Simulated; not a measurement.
# CuBe17O18, r2SCAN: a self-consistent calculation at fixed positions

Program: an electronic-structure code (development build), plane waves with its own PAW datasets. The cell is a crystal's, with a point defect. It was generated, and needn't be a real material.

## Input

Lengths are in Å, energies in eV and positions fractional. Keys for the starting density, mixing and convergence are left out.

```yaml
crystal:
  lattice:
    - [8.04814854, 0.0, 0.0]
    - [-4.02407427, 6.96990109, 0.0]
    - [0.0, 0.0, 4.33258663]
  atoms:
    - { symbol: Cu, position: [0.111111111, 0.888888889, 0.0], spin: 2.0 }
    - { symbol: Be, position: [0.111111111, 0.222222222, 0.0] }
    - { symbol: Be, position: [0.111111111, 0.555555556, 0.0] }
    - { symbol: Be, position: [0.444444444, 0.888888889, 0.0] }
    - { symbol: Be, position: [0.444444444, 0.222222222, 0.0] }
    - { symbol: Be, position: [0.444444444, 0.555555556, 0.0] }
    - { symbol: Be, position: [0.777777778, 0.888888889, 0.0] }
    - { symbol: Be, position: [0.777777778, 0.222222222, 0.0] }
    - { symbol: Be, position: [0.777777778, 0.555555556, 0.0] }
    - { symbol: Be, position: [0.222222222, 0.777777778, 0.5] }
    - { symbol: Be, position: [0.222222222, 0.111111111, 0.5] }
    - { symbol: Be, position: [0.222222222, 0.444444444, 0.5] }
    - { symbol: Be, position: [0.555555556, 0.777777778, 0.5] }
    - { symbol: Be, position: [0.555555556, 0.111111111, 0.5] }
    - { symbol: Be, position: [0.555555556, 0.444444444, 0.5] }
    - { symbol: Be, position: [0.888888889, 0.777777778, 0.5] }
    - { symbol: Be, position: [0.888888889, 0.111111111, 0.5] }
    - { symbol: Be, position: [0.888888889, 0.444444444, 0.5] }
    - { symbol: O, position: [0.111111111, 0.888888889, 0.379] }
    - { symbol: O, position: [0.111111111, 0.222222222, 0.379] }
    - { symbol: O, position: [0.111111111, 0.555555556, 0.379] }
    - { symbol: O, position: [0.444444444, 0.888888889, 0.379] }
    - { symbol: O, position: [0.444444444, 0.222222222, 0.379] }
    - { symbol: O, position: [0.444444444, 0.555555556, 0.379] }
    - { symbol: O, position: [0.777777778, 0.888888889, 0.379] }
    - { symbol: O, position: [0.777777778, 0.222222222, 0.379] }
    - { symbol: O, position: [0.777777778, 0.555555556, 0.379] }
    - { symbol: O, position: [0.222222222, 0.777777778, 0.879] }
    - { symbol: O, position: [0.222222222, 0.111111111, 0.879] }
    - { symbol: O, position: [0.222222222, 0.444444444, 0.879] }
    - { symbol: O, position: [0.555555556, 0.777777778, 0.879] }
    - { symbol: O, position: [0.555555556, 0.111111111, 0.879] }
    - { symbol: O, position: [0.555555556, 0.444444444, 0.879] }
    - { symbol: O, position: [0.888888889, 0.777777778, 0.879] }
    - { symbol: O, position: [0.888888889, 0.111111111, 0.879] }
    - { symbol: O, position: [0.888888889, 0.444444444, 0.879] }
kpoints:
  mp_grid: { grid: [3, 3, 4], shift: [0.0, 0.0, 0.5] }
magnetization:
  spin_polarized: true
scf:
  occupations: { method: fermi_dirac }
hamiltonian:
  pseudopotentials: { kind: paw }
  xc: r2scan
basis:
  ecutwfc: 500
total_charge: 1
```

## Result

- Free energy: -18511.0563 eV per cell, -514.1960 eV per atom (its zero depends on the PAW datasets)
- Energy extrapolated to zero smearing: -18510.9837 eV per cell
- Valence electrons: 160
- k-points at the start of the run: 8
- Spin: collinear
- Total spin moment of the cell: about 2.0 μB

Electrons near each atom are the smooth valence density's integral over a sphere (radii in Å: Cu 1.40, Be 1.31, O 0.95). The spheres may overlap, only waves up to 11 Å⁻¹ are summed, and the values aren't ionic charges. The spin moments are the program's own, from other spheres that don't overlap.

| Atom | Electrons | Spin moment, μB |
|---|---|---|
| Cu 1 | 22.41 | 0.96 |
| Be 2 | 4.56 | 0.00 |
| Be 3 | 4.56 | 0.00 |
| Be 4 | 4.56 | 0.00 |
| Be 5 | 4.56 | 0.00 |
| Be 6 | 4.57 | 0.00 |
| Be 7 | 4.56 | 0.00 |
| Be 8 | 4.55 | 0.00 |
| Be 9 | 4.56 | 0.00 |
| Be 10 | 4.58 | 0.00 |
| Be 11 | 4.58 | 0.00 |
| Be 12 | 4.56 | 0.00 |
| Be 13 | 4.56 | 0.00 |
| Be 14 | 4.57 | 0.00 |
| Be 15 | 4.56 | 0.00 |
| Be 16 | 4.58 | 0.00 |
| Be 17 | 4.57 | 0.00 |
| Be 18 | 4.57 | 0.00 |
| O 19 | 6.08 | 0.15 |
| O 20 | 5.98 | 0.00 |
| O 21 | 5.98 | 0.00 |
| O 22 | 5.98 | 0.00 |
| O 23 | 5.98 | 0.00 |
| O 24 | 5.99 | 0.00 |
| O 25 | 5.98 | 0.00 |
| O 26 | 5.99 | 0.00 |
| O 27 | 5.98 | 0.00 |
| O 28 | 6.08 | 0.18 |
| O 29 | 6.08 | 0.18 |
| O 30 | 5.97 | 0.02 |
| O 31 | 5.97 | 0.02 |
| O 32 | 5.98 | 0.00 |
| O 33 | 5.97 | 0.02 |
| O 34 | 6.08 | 0.18 |
| O 35 | 5.98 | 0.00 |
| O 36 | 5.98 | 0.00 |

Long-wave Fourier components of the smooth valence density, as its integral over the cell times exp(-iG·r), in electrons:

| h k l | d, Å | Re | Im |
|---|---|---|---|
| 0 1 0 | 6.970 | 12.3 | 10.3 |
| 1 0 0 | 6.970 | 12.3 | -10.3 |
| 1 -1 0 | 6.970 | 2.77 | -15.8 |
| 0 0 1 | 4.333 | 15.1 | -0.11 |
| 2 -1 0 | 4.024 | -7.48 | -13.0 |
| 1 1 0 | 4.024 | 15.0 | 0.00 |
| 1 -2 0 | 4.024 | -7.48 | -13.0 |
| 1 0 1 | 3.680 | 11.2 | -9.41 |
| 1 0 -1 | 3.680 | 11.3 | -9.40 |
| 1 -1 1 | 3.680 | 2.50 | -14.5 |
| 1 -1 -1 | 3.680 | 2.55 | -14.4 |
| 0 1 1 | 3.680 | 11.3 | 9.40 |
| 0 1 -1 | 3.680 | 11.2 | 9.41 |
| 0 2 0 | 3.485 | 2.64 | 14.2 |

This state isn't known to be the ground state.
